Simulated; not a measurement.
# Rh3Zr3, r2SCAN: a self-consistent calculation at fixed positions

Program: an electronic-structure code (development build), plane waves with its own PAW datasets. The cell is a slab in vacuum. It was generated, and needn't be a real material.

## Input

Lengths are in Å, energies in eV and positions fractional. Keys for the starting density, mixing and convergence are left out.

```yaml
crystal:
  lattice:
    - [3.260393, 0.0, 0.0]
    - [0.134029, 3.240669, 0.0]
    - [0.0, 0.0, 25.06230193]
  atoms:
    - { symbol: Rh, position: [0.002698, 0.984181, 0.40380489] }
    - { symbol: Rh, position: [0.033661, 0.979115, 0.53231201] }
    - { symbol: Rh, position: [0.040412, 0.988301, 0.6608452] }
    - { symbol: Zr, position: [0.512773, 0.504711, 0.3391548] }
    - { symbol: Zr, position: [0.499856, 0.493617, 0.46836099] }
    - { symbol: Zr, position: [0.527264, 0.473104, 0.59501444] }
kpoints:
  mp_grid: { grid: [6, 6, 1], shift: [0.5, 0.0, 0.0] }
magnetization:
  spin_polarized: false
scf:
  occupations: { method: fermi_dirac }
  lower_state_search: "off"
hamiltonian:
  pseudopotentials: { kind: paw }
  xc: r2scan
efield:
  axis: 3
  dipole_correction: true
basis:
  ecutwfc: 500
```

## Result

- Free energy: -31832.3822 eV per cell, -5305.3970 eV per atom (its zero depends on the PAW datasets)
- Energy extrapolated to zero smearing: -31832.2742 eV per cell
- Valence electrons: 87
- k-points at the start of the run: 18
- Spin: not polarised

Electrons near each atom are the smooth valence density's integral over a sphere (radii in Å: Rh 1.40, Zr 1.40). The spheres may overlap, only waves up to 11 Å⁻¹ are summed, and the values aren't ionic charges.

| Atom | Electrons |
|---|---|
| Rh 1 | 16.44 |
| Rh 2 | 16.51 |
| Rh 3 | 16.08 |
| Zr 4 | 9.96 |
| Zr 5 | 10.14 |
| Zr 6 | 10.08 |

Long-wave Fourier components of the smooth valence density, as its integral over the cell times exp(-iG·r), in electrons:

| h k l | d, Å | Re | Im |
|---|---|---|---|
| 0 0 1 | 25.062 | -67.1 | 2.40 |
| 0 0 2 | 12.531 | 23.6 | -1.88 |
| 0 0 3 | 8.354 | 10.7 | -1.36 |
| 0 0 4 | 6.266 | -16.9 | 3.53 |
| 0 0 5 | 5.013 | 3.05 | -0.71 |
| 0 0 6 | 4.177 | 9.38 | -6.68 |
| 0 0 7 | 3.580 | -7.77 | 13.5 |
| 1 0 0 | 3.258 | 14.7 | -3.89 |
| 0 1 0 | 3.241 | 15.0 | 2.32 |
| 1 0 1 | 3.230 | -8.75 | 10.9 |
| 1 0 -1 | 3.230 | -13.9 | -5.14 |
| 0 1 1 | 3.214 | -11.2 | 6.56 |
| 0 1 -1 | 3.214 | -11.9 | -10.2 |
| 1 0 2 | 3.153 | 1.22 | -6.71 |

This state isn't known to be the ground state.
